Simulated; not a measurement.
# Sm4Bi4, PBE: a self-consistent calculation at fixed positions

Program: an electronic-structure code (development build), plane waves with its own PAW datasets. The cell is disordered. It was generated, and needn't be a real material.

## Input

Lengths are in Å, energies in eV and positions fractional. Keys for the starting density, mixing and convergence are left out.

```yaml
crystal:
  lattice:
    - [6.650283, 0.759471, 0.112967]
    - [-0.416288, 6.390244, -0.527398]
    - [-0.47375, -0.039884, 6.738573]
  atoms:
    - { symbol: Sm, position: [0.850004, 0.341252, 0.103614] }
    - { symbol: Sm, position: [0.722906, 0.497154, 0.609478] }
    - { symbol: Sm, position: [0.350705, 0.550182, 0.970679] }
    - { symbol: Sm, position: [0.206346, 0.585018, 0.462037] }
    - { symbol: Bi, position: [0.104174, 0.162416, 0.710708] }
    - { symbol: Bi, position: [0.463303, 0.045153, 0.975655] }
    - { symbol: Bi, position: [0.419607, 0.031602, 0.416729] }
    - { symbol: Bi, position: [0.925492, 0.839585, 0.95397] }
kpoints:
  mp_grid: { grid: [3, 3, 3], shift: [0.5, 0.0, 0.0] }
magnetization:
  spin_polarized: false
scf:
  occupations: { method: fermi_dirac }
  lower_state_search: "off"
hamiltonian:
  pseudopotentials: { kind: paw }
  xc: pbe
basis:
  ecutwfc: 420
```

## Result

- Free energy: -82547.1105 eV per cell, -10318.3888 eV per atom (its zero depends on the PAW datasets)
- Energy extrapolated to zero smearing: -82545.4670 eV per cell
- Valence electrons: 124
- k-points at the start of the run: 14
- Spin: not polarised

Electrons near each atom are the smooth valence density's integral over a sphere (radii in Å: Sm 1.40, Bi 1.40). The spheres may overlap, only waves up to 11 Å⁻¹ are summed, and the values aren't ionic charges.

| Atom | Electrons |
|---|---|
| Sm 1 | 13.70 |
| Sm 2 | 13.69 |
| Sm 3 | 13.73 |
| Sm 4 | 13.71 |
| Bi 5 | 12.95 |
| Bi 6 | 12.90 |
| Bi 7 | 12.84 |
| Bi 8 | 12.89 |

Long-wave Fourier components of the smooth valence density, as its integral over the cell times exp(-iG·r), in electrons:

| h k l | d, Å | Re | Im |
|---|---|---|---|
| 0 0 1 | 6.723 | 11.4 | 11.5 |
| 1 0 0 | 6.679 | -0.76 | -10.9 |
| 0 1 0 | 6.397 | -7.17 | -6.68 |
| 1 0 -1 | 4.861 | 1.99 | 1.89 |
| 0 1 -1 | 4.834 | 7.59 | 0.09 |
| 1 1 0 | 4.722 | -2.78 | -7.08 |
| 1 0 1 | 4.625 | 2.48 | 16.1 |
| 1 -1 0 | 4.524 | -13.0 | -5.94 |
| 0 1 1 | 4.458 | 8.86 | 0.39 |
| 1 1 -1 | 4.049 | -0.19 | 9.32 |
| 1 -1 1 | 3.795 | 7.27 | 29.6 |
| 1 -1 -1 | 3.713 | 2.52 | -17.0 |
| 1 1 1 | 3.703 | 13.6 | 13.3 |
| 0 0 2 | 3.362 | 34.3 | 0.32 |

This state isn't known to be the ground state.
